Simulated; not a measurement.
# CrNbF6, a composed functional: a self-consistent calculation at fixed positions

Program: an electronic-structure code (development build), plane waves with its own PAW datasets. The cell is a crystal's, with a point defect. It was generated, and needn't be a real material.

## Input

Lengths are in Å, energies in eV and positions fractional. Keys for the starting density, mixing and convergence are left out.

```yaml
crystal:
  lattice:
    - [-0.025851, 5.851106, -0.176175]
    - [5.698969, -0.025851, 0.036286]
    - [2.808878, 3.047028, -4.199215]
  atoms:
    - { symbol: Cr, position: [0.995648, 0.993589, 0.006312] }
    - { symbol: Nb, position: [0.49353, 0.504991, 0.993552] }
    - { symbol: F, position: [0.237789, 0.241259, 0.997255] }
    - { symbol: F, position: [0.238196, 0.757191, 0.007538] }
    - { symbol: F, position: [0.766374, 0.757714, 0.984508] }
    - { symbol: F, position: [0.751516, 0.245333, 0.00032] }
    - { symbol: F, position: [0.202991, 0.199499, 0.579487] }
    - { symbol: F, position: [0.776921, 0.764369, 0.440809] }
kpoints:
  mp_grid: { grid: [2, 2, 3], shift: [0, 0, 0] }
magnetization:
  spin_polarized: false
scf:
  occupations: { method: fermi_dirac }
hamiltonian:
  pseudopotentials: { kind: paw }
  xc:
    exchange: pbe
    correlation: pbe
    exx: [{ coeff: 0.212, omega: 0.45 }, { coeff: 0.035 }]
basis:
  ecutwfc: 420
```

## Result

The hybrid ran on the mesh above. Its free energy and density were then corrected to a 4×4×5 mesh, by adding the change that a PBE run showed between the two meshes.

- Free energy: -12781.1073 eV per cell, -1597.6384 eV per atom (its zero depends on the PAW datasets)
- Valence electrons: 69
- k-points at the start of the run: 8
- Spin: not polarised

Electrons near each atom are the smooth valence density's integral over a sphere (radii in Å: Cr 1.40, Nb 1.40, F 0.96). The spheres may overlap, only waves up to 11 Å⁻¹ are summed, and the values aren't ionic charges.

| Atom | Electrons |
|---|---|
| Cr 1 | 14.46 |
| Nb 2 | 10.95 |
| F 3 | 6.75 |
| F 4 | 6.75 |
| F 5 | 6.75 |
| F 6 | 6.73 |
| F 7 | 6.77 |
| F 8 | 6.77 |

Long-wave Fourier components of the smooth valence density, as its integral over the cell times exp(-iG·r), in electrons:

| h k l | d, Å | Re | Im |
|---|---|---|---|
| 1 0 1 | 4.914 | 5.54 | -0.84 |
| 0 1 0 | 4.716 | 5.84 | 1.02 |
| 0 1 1 | 4.660 | 5.98 | 0.05 |
| 1 0 0 | 4.632 | 6.68 | 0.14 |
| 0 0 1 | 4.123 | 32.9 | 1.06 |
| 1 -1 0 | 4.096 | 31.6 | -0.87 |
| 1 1 1 | 4.062 | 31.5 | 1.52 |
| 1 -1 1 | 2.986 | 5.72 | 1.70 |
| 1 1 2 | 2.945 | 5.78 | -1.40 |
| 2 0 1 | 2.921 | 4.76 | 0.84 |
| 0 2 1 | 2.849 | 4.33 | 1.71 |
| 1 1 0 | 2.845 | 5.74 | -0.69 |
| 1 -1 -1 | 2.832 | 5.63 | -1.17 |
| 1 0 2 | 2.549 | -3.01 | -0.72 |

This state isn't known to be the ground state.
